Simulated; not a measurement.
# Sm2Fe4, PBE: a self-consistent calculation at fixed positions

Program: an electronic-structure code (development build), plane waves with its own PAW datasets. The cell is a slab in vacuum. It was generated, and needn't be a real material.

## Input

Lengths are in Å, energies in eV and positions fractional. Keys for the starting density, mixing and convergence are left out.

```yaml
crystal:
  lattice:
    - [5.300969, 0.0, 0.0]
    - [2.643964, -4.611918, 0.0]
    - [0.0, 0.0, 19.66982344]
  atoms:
    - { symbol: Sm, position: [0.066261, 0.052001, 0.43213403], spin: -5.0 }
    - { symbol: Sm, position: [0.389633, 0.396014, 0.4849551], spin: -5.0 }
    - { symbol: Fe, position: [0.888752, 0.897852, 0.56749168], spin: 4.0 }
    - { symbol: Fe, position: [0.410877, 0.912911, 0.56786597], spin: 4.0 }
    - { symbol: Fe, position: [0.896969, 0.402917, 0.56659816], spin: 4.0 }
    - { symbol: Fe, position: [0.738273, 0.72166, 0.46302518], spin: 4.0 }
kpoints:
  mp_grid: { grid: [4, 4, 1], shift: [0.0, 0.0, 0.0] }
magnetization:
  spin_polarized: true
scf:
  occupations: { method: fermi_dirac }
hamiltonian:
  pseudopotentials: { kind: paw }
  xc: pbe
efield:
  axis: 3
  dipole_correction: true
basis:
  ecutwfc: 420
```

## Result

- Free energy: -34406.3833 eV per cell, -5734.3972 eV per atom (its zero depends on the PAW datasets)
- Energy extrapolated to zero smearing: -34406.1009 eV per cell
- Valence electrons: 96
- k-points at the start of the run: 10
- Spin: collinear
- Total spin moment of the cell: about -1.5 μB

Electrons near each atom are the smooth valence density's integral over a sphere (radii in Å: Sm 1.40, Fe 1.40). The spheres may overlap, only waves up to 11 Å⁻¹ are summed, and the values aren't ionic charges. The spin moments are the program's own, from other spheres that don't overlap.

| Atom | Electrons | Spin moment, μB |
|---|---|---|
| Sm 1 | 13.86 | -5.88 |
| Sm 2 | 13.88 | -5.79 |
| Fe 3 | 15.34 | 2.77 |
| Fe 4 | 15.33 | 2.78 |
| Fe 5 | 15.33 | 2.79 |
| Fe 6 | 15.44 | 2.67 |

Long-wave Fourier components of the smooth valence density, as its integral over the cell times exp(-iG·r), in electrons:

| h k l | d, Å | Re | Im |
|---|---|---|---|
| 0 0 1 | 19.670 | -88.7 | 7.93 |
| 0 0 2 | 9.835 | 69.0 | -13.7 |
| 0 0 3 | 6.557 | -41.9 | 15.8 |
| 0 0 4 | 4.918 | 13.5 | -13.5 |
| 0 1 0 | 4.612 | 10.7 | 9.93 |
| 1 0 0 | 4.599 | 10.4 | 11.1 |
| 1 1 0 | 4.593 | -9.18 | -11.7 |
| 0 1 1 | 4.490 | -10.9 | -7.62 |
| 0 1 -1 | 4.490 | -6.59 | -10.8 |
| 1 0 1 | 4.478 | -12.0 | -9.72 |
| 1 0 -1 | 4.478 | -5.27 | -10.9 |
| 1 1 1 | 4.473 | 10.8 | 6.26 |
| 1 1 -1 | 4.473 | 7.11 | 13.5 |
| 0 1 2 | 4.176 | 6.95 | 4.12 |

This state isn't known to be the ground state. An open f shell has many self-consistent states, and a run often ends in a higher one.
